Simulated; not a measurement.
# Er4As4Te4, PBE: a self-consistent calculation at fixed positions

Program: an electronic-structure code (development build), plane waves with its own PAW datasets. The cell is strained, with displaced atoms. It was generated, and needn't be a real material.

## Input

Lengths are in Å, energies in eV and positions fractional. Keys for the starting density, mixing and convergence are left out.

```yaml
crystal:
  lattice:
    - [7.48875, 0.037291, 0.080513]
    - [0.020067, 4.037305, 0.02716]
    - [0.105457, 0.066108, 9.696261]
  atoms:
    - { symbol: Er, position: [0.224827, 0.236427, 0.342324] }
    - { symbol: Er, position: [0.273867, 0.747753, 0.842296] }
    - { symbol: Er, position: [0.726827, 0.261423, 0.155768] }
    - { symbol: Er, position: [0.77403, 0.766591, 0.652345] }
    - { symbol: As, position: [0.095426, 0.25113, 0.040504] }
    - { symbol: As, position: [0.403017, 0.765483, 0.542129] }
    - { symbol: As, position: [0.596167, 0.223922, 0.459221] }
    - { symbol: As, position: [0.907335, 0.765266, 0.972196] }
    - { symbol: Te, position: [0.087045, 0.256747, 0.649959] }
    - { symbol: Te, position: [0.40703, 0.755412, 0.145041] }
    - { symbol: Te, position: [0.583362, 0.258868, 0.84802] }
    - { symbol: Te, position: [0.92139, 0.764522, 0.355336] }
kpoints:
  mp_grid: { grid: [3, 5, 2], shift: [0.0, 0.0, 0.0] }
magnetization:
  spin_polarized: false
scf:
  occupations: { method: fermi_dirac }
  lower_state_search: "off"
hamiltonian:
  pseudopotentials: { kind: paw }
  xc: pbe
basis:
  ecutwfc: 420
```

## Result

- Free energy: -95700.6936 eV per cell, -7975.0578 eV per atom (its zero depends on the PAW datasets)
- Energy extrapolated to zero smearing: -95699.5891 eV per cell
- Valence electrons: 212
- k-points at the start of the run: 16
- Spin: not polarised

Electrons near each atom are the smooth valence density's integral over a sphere (radii in Å: Er 1.40, As 1.40, Te 1.40). The spheres may overlap, only waves up to 11 Å⁻¹ are summed, and the values aren't ionic charges.

| Atom | Electrons |
|---|---|
| Er 1 | 20.02 |
| Er 2 | 20.02 |
| Er 3 | 20.00 |
| Er 4 | 20.01 |
| As 5 | 14.04 |
| As 6 | 14.01 |
| As 7 | 14.02 |
| As 8 | 14.04 |
| Te 9 | 14.21 |
| Te 10 | 14.20 |
| Te 11 | 14.20 |
| Te 12 | 14.21 |

Long-wave Fourier components of the smooth valence density, as its integral over the cell times exp(-iG·r), in electrons:

| h k l | d, Å | Re | Im |
|---|---|---|---|
| 0 0 1 | 9.694 | -0.27 | -0.56 |
| 1 0 0 | 7.487 | 1.01 | -1.64 |
| 1 0 1 | 5.988 | 8.43 | -2.73 |
| 1 0 -1 | 5.865 | 7.77 | 1.04 |
| 0 0 2 | 4.847 | 2.61 | -2.70 |
| 1 0 2 | 4.109 | 28.6 | 1.06 |
| 0 1 0 | 4.037 | 6.22 | 0.03 |
| 1 0 -2 | 4.029 | -26.2 | 2.78 |
| 0 1 1 | 3.744 | -34.4 | -1.34 |
| 2 0 0 | 3.744 | -25.0 | -0.19 |
| 0 1 -1 | 3.709 | 24.5 | 0.56 |
| 1 1 0 | 3.568 | 0.80 | 1.03 |
| 1 -1 0 | 3.539 | -1.16 | 0.23 |
| 2 0 1 | 3.518 | 4.73 | 1.11 |

This state isn't known to be the ground state.
